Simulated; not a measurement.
# SbS4Cu3, PBE with spin-orbit coupling: a self-consistent calculation at fixed positions

Program: an electronic-structure code (development build), plane waves with its own PAW datasets. The cell is strained, with displaced atoms. It was generated, and needn't be a real material.

## Input

Lengths are in Å, energies in eV and positions fractional. Keys for the starting density, mixing and convergence are left out.

```yaml
crystal:
  lattice:
    - [-0.022752, 5.319449, 0.014935]
    - [5.369923, -0.022752, 0.011551]
    - [2.662035, 2.633414, -5.384082]
  atoms:
    - { symbol: Sb, position: [0.005425, 0.004115, 0.008152] }
    - { symbol: S, position: [0.368024, 0.367237, 0.758454] }
    - { symbol: S, position: [0.634014, 0.151468, 0.238865] }
    - { symbol: S, position: [0.869114, 0.856453, 0.753437] }
    - { symbol: S, position: [0.127536, 0.637209, 0.239789] }
    - { symbol: Cu, position: [0.766507, 0.249274, 0.488677], spin: 1, spin_axis: [0.40591, 0.40155, -0.82097] }
    - { symbol: Cu, position: [0.220108, 0.730353, 0.532059], spin: 1, spin_axis: [0.40591, 0.40155, -0.82097] }
    - { symbol: Cu, position: [0.49928, 0.49379, 0.022131], spin: 1, spin_axis: [0.40591, 0.40155, -0.82097] }
kpoints:
  mp_grid: { grid: [4, 4, 4], shift: [0.5, 0.5, 0.5] }
magnetization:
  noncollinear: true
  spin_orbit: true
scf:
  occupations: { method: cold, width: 0.0176 }
hamiltonian:
  pseudopotentials: { kind: paw_fr }
  xc: pbe
basis:
  ecutwfc: 420
```

## Result

- Free energy: -29972.6991 eV per cell, -3746.5874 eV per atom (its zero depends on the PAW datasets)
- Energy extrapolated to zero smearing: -29972.6991 eV per cell
- Valence electrons: 96
- k-points at the start of the run: 64
- Spin: spinor wavefunctions, with every site's spin moment under 0.01 μB

Electrons near each atom are the smooth valence density's integral over a sphere (radii in Å: Sb 1.40, S 1.32, Cu 1.40). The spheres may overlap, only waves up to 11 Å⁻¹ are summed, and the values aren't ionic charges.

| Atom | Electrons |
|---|---|
| Sb 1 | 13.51 |
| S 2 | 5.53 |
| S 3 | 5.56 |
| S 4 | 5.51 |
| S 5 | 5.58 |
| Cu 6 | 18.67 |
| Cu 7 | 18.71 |
| Cu 8 | 18.88 |

Long-wave Fourier components of the smooth valence density, as its integral over the cell times exp(-iG·r), in electrons:

| h k l | d, Å | Re | Im |
|---|---|---|---|
| 0 0 1 | 5.397 | -3.89 | -0.76 |
| 0 1 0 | 4.816 | -7.77 | -1.15 |
| 0 1 1 | 4.800 | -8.36 | 0.75 |
| 1 0 0 | 4.782 | -0.20 | -0.15 |
| 1 0 1 | 4.761 | -5.44 | 1.12 |
| 1 -1 0 | 3.795 | -5.56 | -0.87 |
| 1 1 1 | 3.763 | -5.75 | -5.22 |
| 1 -1 -1 | 3.106 | 52.6 | -7.93 |
| 1 -1 1 | 3.103 | 52.6 | 5.35 |
| 1 1 0 | 3.097 | 52.7 | 14.1 |
| 1 1 2 | 3.077 | 52.7 | -16.5 |
| 0 1 -1 | 2.995 | 0.13 | -1.76 |
| 1 0 -1 | 2.988 | -14.0 | -2.79 |
| 0 1 2 | 2.983 | 1.01 | 1.82 |

This state isn't known to be the ground state.
